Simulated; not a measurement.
# Tl2Sb2O4, PBE: a self-consistent calculation at fixed positions

Program: an electronic-structure code (development build), plane waves with its own PAW datasets. The cell is a known structure type with other elements put in, then strained and with its atoms displaced. It was generated, and needn't be a real material.

## Input

Lengths are in Å, energies in eV and positions fractional. Keys for the starting density, mixing and convergence are left out.

```yaml
crystal:
  lattice:
    - [3.751384, 4.617573, 0.033073]
    - [3.644005, -4.528545, 0.111677]
    - [2.605057, 0.070457, -4.386079]
  atoms:
    - { symbol: Tl, position: [0.647421, 0.329068, 0.755052] }
    - { symbol: Tl, position: [0.346871, 0.649972, 0.243969] }
    - { symbol: Sb, position: [0.107164, 0.958529, 0.696818] }
    - { symbol: Sb, position: [0.906857, 0.092667, 0.257593] }
    - { symbol: O, position: [0.785651, 0.877482, 0.708029] }
    - { symbol: O, position: [0.162066, 0.215816, 0.760394] }
    - { symbol: O, position: [0.215064, 0.15469, 0.247979] }
    - { symbol: O, position: [0.862425, 0.774467, 0.200473] }
kpoints:
  mp_grid: { grid: [4, 4, 4], shift: [0.0, 0.0, 0.5] }
magnetization:
  spin_polarized: false
scf:
  occupations: { method: fermi_dirac }
  lower_state_search: "off"
hamiltonian:
  pseudopotentials: { kind: paw }
  xc: pbe
basis:
  ecutwfc: 420
```

## Result

- Free energy: -38121.2169 eV per cell, -4765.1521 eV per atom (its zero depends on the PAW datasets)
- Energy extrapolated to zero smearing: -38121.2167 eV per cell
- Valence electrons: 80
- k-points at the start of the run: 32
- Spin: not polarised

Electrons near each atom are the smooth valence density's integral over a sphere (radii in Å: Tl 1.40, Sb 1.40, O 0.95). The spheres may overlap, only waves up to 11 Å⁻¹ are summed, and the values aren't ionic charges.

| Atom | Electrons |
|---|---|
| Tl 1 | 11.16 |
| Tl 2 | 11.16 |
| Sb 3 | 14.76 |
| Sb 4 | 13.98 |
| O 5 | 5.81 |
| O 6 | 6.02 |
| O 7 | 5.89 |
| O 8 | 5.68 |

Long-wave Fourier components of the smooth valence density, as its integral over the cell times exp(-iG·r), in electrons:

| h k l | d, Å | Re | Im |
|---|---|---|---|
| 1 0 0 | 5.290 | 16.5 | -1.57 |
| 0 1 0 | 5.232 | 20.0 | -4.78 |
| 1 -1 0 | 4.572 | 23.1 | 1.51 |
| 0 0 1 | 4.436 | -2.91 | -0.54 |
| 1 0 1 | 4.424 | -6.81 | -0.34 |
| 0 1 1 | 4.318 | 4.03 | 2.56 |
| 1 1 1 | 3.573 | -1.44 | 0.15 |
| 1 1 0 | 3.216 | 20.5 | -1.61 |
| 1 -1 1 | 3.212 | 19.6 | 1.78 |
| 1 -1 -1 | 3.155 | -22.4 | -0.20 |
| 0 1 -1 | 2.874 | -9.89 | -2.67 |
| 1 0 -1 | 2.863 | 0.21 | 2.55 |
| 2 0 1 | 2.853 | 32.2 | 0.71 |
| 0 2 1 | 2.779 | -32.3 | 1.69 |

This state isn't known to be the ground state.
